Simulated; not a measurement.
# SrTiO3, r2SCAN: a self-consistent calculation at fixed positions

Program: an electronic-structure code (development build), plane waves with its own PAW datasets. The cell is strained, with displaced atoms. It was generated, and needn't be a real material.

## Input

Lengths are in Å, energies in eV and positions fractional. Keys for the starting density, mixing and convergence are left out.

```yaml
crystal:
  lattice:
    - [3.959535, -0.000804, 0.000124]
    - [-0.000804, 3.960162, 0.001213]
    - [0.000124, 0.001213, 3.963544]
  atoms:
    - { symbol: Sr, position: [0.491163, 0.482037, 0.510048] }
    - { symbol: Ti, position: [0.041481, 0.958811, 0.98053] }
    - { symbol: O, position: [0.504469, 0.07073, 0.065326] }
    - { symbol: O, position: [0.037045, 0.518764, 0.938515] }
    - { symbol: O, position: [0.998352, 0.013772, 0.512608] }
kpoints:
  mp_grid: { grid: [5, 5, 5], shift: [0.0, 0.0, 0.0] }
magnetization:
  spin_polarized: true
scf:
  occupations: { method: fermi_dirac, width: 0.0253 }
hamiltonian:
  pseudopotentials: { kind: paw }
  xc: r2scan
basis:
  ecutwfc: 500
```

## Result

- Free energy: -7774.0188 eV per cell, -1554.8038 eV per atom (its zero depends on the PAW datasets)
- Energy extrapolated to zero smearing: -7774.0188 eV per cell
- Valence electrons: 40
- k-points at the start of the run: 63
- Spin: collinear, with every site's spin moment under 0.01 μB

Electrons near each atom are the smooth valence density's integral over a sphere (radii in Å: Sr 1.40, Ti 1.40, O 0.95). The spheres may overlap, only waves up to 11 Å⁻¹ are summed, and the values aren't ionic charges.

| Atom | Electrons |
|---|---|
| Sr 1 | 8.08 |
| Ti 2 | 12.09 |
| O 3 | 5.74 |
| O 4 | 5.80 |
| O 5 | 5.75 |

Long-wave Fourier components of the smooth valence density, as its integral over the cell times exp(-iG·r), in electrons:

| h k l | d, Å | Re | Im |
|---|---|---|---|
| 0 0 1 | 3.963 | 6.78 | 1.74 |
| 0 1 0 | 3.960 | 6.94 | -0.57 |
| 1 0 0 | 3.959 | 7.21 | -3.57 |
| 0 1 1 | 2.802 | 4.90 | -0.95 |
| 1 0 1 | 2.801 | 6.97 | 1.86 |
| 1 0 -1 | 2.801 | 5.68 | -6.62 |
| 1 -1 0 | 2.801 | 6.16 | -4.51 |
| 0 1 -1 | 2.801 | 7.10 | 3.68 |
| 1 1 0 | 2.800 | 7.35 | 3.88 |
| 1 -1 -1 | 2.288 | -7.81 | -5.01 |
| 1 1 1 | 2.287 | -7.03 | 3.62 |
| 1 -1 1 | 2.287 | -8.63 | -2.88 |
| 1 1 -1 | 2.286 | -7.34 | 1.25 |
| 0 0 2 | 1.982 | 14.0 | 0.27 |

This state isn't known to be the ground state.
